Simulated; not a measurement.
# W, a composed functional: a self-consistent calculation at fixed positions

Program: an electronic-structure code (development build), plane waves with its own PAW datasets. The cell matches entry 9006490 of the Crystallography Open Database, at 1.043 times its volume per atom.

## Input

Lengths are in Å, energies in eV and positions fractional. Keys for the starting density, mixing and convergence are left out.

```yaml
crystal:
  lattice:
    - [-1.61142516, 1.61142516, 1.61142516]
    - [1.61142516, -1.61142516, 1.61142516]
    - [1.61142516, 1.61142516, -1.61142516]
  atoms:
    - { symbol: W, position: [0.0, 0.0, 0.0] }
kpoints:
  mp_grid: { grid: [8, 8, 8], shift: [0.5, 0.5, 0.5] }
magnetization:
  spin_polarized: false
scf:
  occupations: { method: gaussian, width: 0.0771 }
  lower_state_search: "off"
hamiltonian:
  pseudopotentials: { kind: paw }
  xc: { exchange: rpbe, correlation: vwn5 }
basis:
  ecutwfc: 420
```

## Result

- Free energy: -10484.2037 eV per cell, -10484.2037 eV per atom (its zero depends on the PAW datasets)
- Energy extrapolated to zero smearing: -10484.2022 eV per cell
- Valence electrons: 14
- k-points at the start of the run: 26
- Spin: not polarised

Electrons near each atom are the smooth valence density's integral over a sphere (radii in Å: W 1.40). The spheres may overlap, only waves up to 11 Å⁻¹ are summed, and the values aren't ionic charges.

| Atom | Electrons |
|---|---|
| W 1 | 12.55 |

Long-wave Fourier components of the smooth valence density, as its integral over the cell times exp(-iG·r), in electrons:

| h k l | d, Å | Re | Im |
|---|---|---|---|
| 0 0 1 | 2.279 | 4.95 | 0.00 |
| 0 1 0 | 2.279 | 4.95 | 0.00 |
| 0 1 -1 | 2.279 | 4.95 | 0.00 |
| 1 0 0 | 2.279 | 4.95 | 0.00 |
| 1 0 -1 | 2.279 | 4.95 | 0.00 |
| 1 -1 0 | 2.279 | 4.95 | 0.00 |
| 1 -1 -1 | 1.611 | 2.26 | 0.00 |
| 1 1 -1 | 1.611 | 2.26 | 0.00 |
| 1 -1 1 | 1.611 | 2.26 | 0.00 |
| 1 0 -2 | 1.316 | 1.10 | 0.00 |
| 1 1 -2 | 1.316 | 1.10 | 0.00 |
| 1 -2 0 | 1.316 | 1.10 | 0.00 |
| 1 -2 1 | 1.316 | 1.10 | 0.00 |
| 2 0 -1 | 1.316 | 1.10 | 0.00 |

This state isn't known to be the ground state.
